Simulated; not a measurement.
# Li2Zn2P2, HSE06: a self-consistent calculation at fixed positions

Program: an electronic-structure code (development build), plane waves with its own PAW datasets. The cell is a known structure type with other elements put in, at an estimated volume, with no exact symmetry. It was generated, and needn't be a real material.

## Input

Lengths are in Å, energies in eV and positions fractional. Keys for the starting density, mixing and convergence are left out.

```yaml
crystal:
  lattice:
    - [-2.77982011, 5.46382206, 2.80763796]
    - [2.80865148, 0.03174175, 2.77298683]
    - [2.8817154, 2.80352076, -0.04132317]
  atoms:
    - { symbol: Li, position: [0.389825, 0.131991, 0.710425] }
    - { symbol: Li, position: [0.884632, 0.631392, 0.760809] }
    - { symbol: Zn, position: [0.169612, 0.347787, 0.211973] }
    - { symbol: Zn, position: [0.616094, 0.851058, 0.23136] }
    - { symbol: P, position: [0.02188, 0.013187, 0.943528] }
    - { symbol: P, position: [0.512386, 0.525735, 0.020631] }
kpoints:
  mp_grid: { grid: [2, 3, 3], shift: [0, 0, 0] }
magnetization:
  spin_polarized: false
scf:
  occupations: { method: gaussian, width: 0.251 }
hamiltonian:
  pseudopotentials: { kind: paw }
  xc: hse06
basis:
  ecutwfc: 420
```

## Result

The hybrid ran on the mesh above. Its free energy and density were then corrected to a 3×5×6 mesh, by adding the change that a PBE run showed between the two meshes.

- Free energy: -8562.3537 eV per cell, -1427.0589 eV per atom (its zero depends on the PAW datasets)
- Valence electrons: 40
- k-points at the start of the run: 10
- Spin: not polarised

Electrons near each atom are the smooth valence density's integral over a sphere (radii in Å: Li 1.40, Zn 1.40, P 1.39). The spheres may overlap, only waves up to 11 Å⁻¹ are summed, and the values aren't ionic charges.

| Atom | Electrons |
|---|---|
| Li 1 | 3.33 |
| Li 2 | 3.12 |
| Zn 3 | 11.53 |
| Zn 4 | 11.56 |
| P 5 | 4.71 |
| P 6 | 5.06 |

Long-wave Fourier components of the smooth valence density, as the integral over the cell of the density times exp(-iG·r), in electrons:

| h k l | d, Å | Re | Im |
|---|---|---|---|
| 1 0 0 | 6.422 | -2.86 | -2.48 |
| 0 1 1 | 3.416 | -1.03 | 0.67 |
| 1 0 1 | 3.382 | -1.06 | 2.69 |
| 0 1 0 | 3.357 | 0.13 | 0.05 |
| 0 0 1 | 3.298 | 7.12 | -13.0 |
| 1 1 1 | 3.234 | 0.14 | 12.6 |
| 2 0 0 | 3.211 | 1.06 | -13.2 |
| 1 -1 0 | 3.186 | 8.64 | 12.7 |
| 1 -1 -1 | 2.837 | -14.8 | 7.11 |
| 1 1 0 | 2.802 | -16.5 | -1.09 |
| 2 0 1 | 2.759 | -16.1 | 0.62 |
| 1 0 -1 | 2.626 | 2.01 | -3.48 |
| 2 1 1 | 2.548 | 2.87 | -2.24 |
| 2 -1 0 | 2.525 | 2.02 | -4.97 |

This state isn't known to be the ground state.
